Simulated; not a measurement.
# Zn2Cr4SO7, a composed functional: a self-consistent calculation at fixed positions

Program: an electronic-structure code (development build), plane waves with its own PAW datasets. The cell is a crystal's, with a point defect. It was generated, and needn't be a real material.

## Input

Lengths are in Å, energies in eV and positions fractional. Keys for the starting density, mixing and convergence are left out.

```yaml
crystal:
  lattice:
    - [0.030121, 4.367455, 4.244328]
    - [4.30457, -0.001588, 4.276037]
    - [4.295782, 4.390377, 0.0072]
  atoms:
    - { symbol: Zn, position: [0.991612, 0.004789, 0.004721] }
    - { symbol: Zn, position: [0.248942, 0.242137, 0.255586] }
    - { symbol: Cr, position: [0.625638, 0.619071, 0.625892] }
    - { symbol: Cr, position: [0.130861, 0.625266, 0.618257] }
    - { symbol: Cr, position: [0.624531, 0.632246, 0.122649] }
    - { symbol: Cr, position: [0.628997, 0.13132, 0.614705] }
    - { symbol: S, position: [0.386026, 0.384629, 0.396138] }
    - { symbol: O, position: [0.411183, 0.857061, 0.858783] }
    - { symbol: O, position: [0.38614, 0.394373, 0.827914] }
    - { symbol: O, position: [0.862274, 0.423931, 0.852824] }
    - { symbol: O, position: [0.827995, 0.386834, 0.389526] }
    - { symbol: O, position: [0.86604, 0.854119, 0.86503] }
    - { symbol: O, position: [0.39133, 0.822452, 0.385815] }
    - { symbol: O, position: [0.855567, 0.856719, 0.426172] }
kpoints:
  mp_grid: { grid: [4, 4, 4], shift: [0.0, 0.5, 0.0] }
magnetization:
  spin_polarized: false
scf:
  occupations: { method: fermi_dirac }
  lower_state_search: "off"
hamiltonian:
  pseudopotentials: { kind: paw }
  xc: { exchange: r2scan, correlation: pbe }
basis:
  ecutwfc: 500
```

## Result

- Free energy: -25065.3563 eV per cell, -1790.3826 eV per atom (its zero depends on the PAW datasets)
- Energy extrapolated to zero smearing: -25065.1096 eV per cell
- Valence electrons: 128
- k-points at the start of the run: 32
- Spin: not polarised

Electrons near each atom are the smooth valence density's integral over a sphere (radii in Å: Zn 1.40, Cr 1.40, S 1.32, O 0.95). The spheres may overlap, only waves up to 11 Å⁻¹ are summed, and the values aren't ionic charges.

| Atom | Electrons |
|---|---|
| Zn 1 | 11.26 |
| Zn 2 | 11.54 |
| Cr 3 | 13.83 |
| Cr 4 | 14.30 |
| Cr 5 | 14.10 |
| Cr 6 | 14.13 |
| S 7 | 6.41 |
| O 8 | 5.71 |
| O 9 | 5.73 |
| O 10 | 5.73 |
| O 11 | 5.75 |
| O 12 | 5.73 |
| O 13 | 5.76 |
| O 14 | 5.74 |

Long-wave Fourier components of the smooth valence density, as its integral over the cell times exp(-iG·r), in electrons:

| h k l | d, Å | Re | Im |
|---|---|---|---|
| 0 1 0 | 4.989 | -10.3 | 11.2 |
| 1 1 1 | 4.986 | -11.6 | -9.50 |
| 0 0 1 | 4.974 | -11.3 | 10.6 |
| 1 0 0 | 4.940 | -9.68 | 11.2 |
| 1 0 1 | 4.380 | 0.60 | -0.48 |
| 0 1 1 | 4.285 | 0.69 | -1.70 |
| 1 1 0 | 4.256 | 0.94 | -1.36 |
| 1 1 2 | 3.071 | 19.8 | 1.53 |
| 0 1 -1 | 3.061 | 16.8 | 3.03 |
| 1 -1 0 | 3.055 | 16.4 | 0.57 |
| 2 1 1 | 3.044 | 19.5 | -0.43 |
| 1 2 1 | 3.034 | 20.0 | -1.00 |
| 1 0 -1 | 3.006 | 16.3 | 0.22 |
| 1 0 2 | 2.634 | 18.3 | 21.2 |

This state isn't known to be the ground state.
